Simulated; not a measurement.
# Zn8Sb8, r2SCAN: a self-consistent calculation at fixed positions

Program: an electronic-structure code (development build), plane waves with its own PAW datasets. The cell is strained, with displaced atoms. It was generated, and needn't be a real material.

## Input

Lengths are in Å, energies in eV and positions fractional. Keys for the starting density, mixing and convergence are left out.

```yaml
crystal:
  lattice:
    - [6.176189, 0.116543, -0.190334]
    - [0.145088, 7.90923, 0.096371]
    - [-0.248402, 0.101028, 8.365833]
  atoms:
    - { symbol: Zn, position: [0.487958, 0.111945, 0.839381] }
    - { symbol: Zn, position: [0.020223, 0.888968, 0.378223] }
    - { symbol: Zn, position: [0.029336, 0.401006, 0.126432] }
    - { symbol: Zn, position: [0.60755, 0.610437, 0.628755] }
    - { symbol: Zn, position: [0.535175, 0.878781, 0.119045] }
    - { symbol: Zn, position: [0.996999, 0.124954, 0.623061] }
    - { symbol: Zn, position: [0.056849, 0.59159, 0.911534] }
    - { symbol: Zn, position: [0.424233, 0.38717, 0.389084] }
    - { symbol: Sb, position: [0.136328, 0.061963, 0.113381] }
    - { symbol: Sb, position: [0.396766, 0.909182, 0.608925] }
    - { symbol: Sb, position: [0.628996, 0.400835, 0.892841] }
    - { symbol: Sb, position: [0.827524, 0.616107, 0.379686] }
    - { symbol: Sb, position: [0.812223, 0.924545, 0.924048] }
    - { symbol: Sb, position: [0.64714, 0.085172, 0.391651] }
    - { symbol: Sb, position: [0.357606, 0.586775, 0.112239] }
    - { symbol: Sb, position: [0.101748, 0.425418, 0.576183] }
kpoints:
  mp_grid: { grid: [3, 3, 2], shift: [0.0, 0.5, 0.0] }
magnetization:
  spin_polarized: false
scf:
  occupations: { method: methfessel_paxton, width: 0.0628 }
  lower_state_search: "off"
hamiltonian:
  pseudopotentials: { kind: paw }
  xc: r2scan
basis:
  ecutwfc: 500
```

## Result

- Free energy: -78596.3140 eV per cell, -4912.2696 eV per atom (its zero depends on the PAW datasets)
- Energy extrapolated to zero smearing: -78596.3140 eV per cell
- Valence electrons: 216
- k-points at the start of the run: 10
- Spin: not polarised

Electrons near each atom are the smooth valence density's integral over a sphere (radii in Å: Zn 1.40, Sb 1.40). The spheres may overlap, only waves up to 11 Å⁻¹ are summed, and the values aren't ionic charges.

| Atom | Electrons |
|---|---|
| Zn 1 | 11.34 |
| Zn 2 | 11.24 |
| Zn 3 | 11.22 |
| Zn 4 | 11.19 |
| Zn 5 | 11.30 |
| Zn 6 | 11.09 |
| Zn 7 | 11.21 |
| Zn 8 | 11.15 |
| Sb 9 | 13.12 |
| Sb 10 | 13.17 |
| Sb 11 | 13.11 |
| Sb 12 | 13.27 |
| Sb 13 | 13.27 |
| Sb 14 | 13.12 |
| Sb 15 | 13.27 |
| Sb 16 | 13.22 |

Long-wave Fourier components of the smooth valence density, as its integral over the cell times exp(-iG·r), in electrons:

| h k l | d, Å | Re | Im |
|---|---|---|---|
| 0 0 1 | 8.352 | -0.61 | -5.33 |
| 0 1 0 | 7.903 | 0.50 | 2.72 |
| 1 0 0 | 6.165 | -2.32 | 4.13 |
| 0 1 1 | 5.816 | 6.75 | 3.94 |
| 0 1 -1 | 5.668 | -7.32 | 1.54 |
| 1 0 -1 | 5.111 | 5.83 | 4.51 |
| 1 1 0 | 4.954 | -13.3 | 3.56 |
| 1 0 1 | 4.821 | -8.71 | -11.6 |
| 1 -1 0 | 4.773 | 1.77 | 9.14 |
| 1 1 -1 | 4.323 | -4.43 | 9.48 |
| 1 -1 -1 | 4.261 | -12.3 | 14.7 |
| 1 1 1 | 4.200 | 10.5 | 5.85 |
| 0 0 2 | 4.176 | 26.5 | -2.20 |
| 1 -1 1 | 4.036 | -3.44 | -2.47 |

This state isn't known to be the ground state.
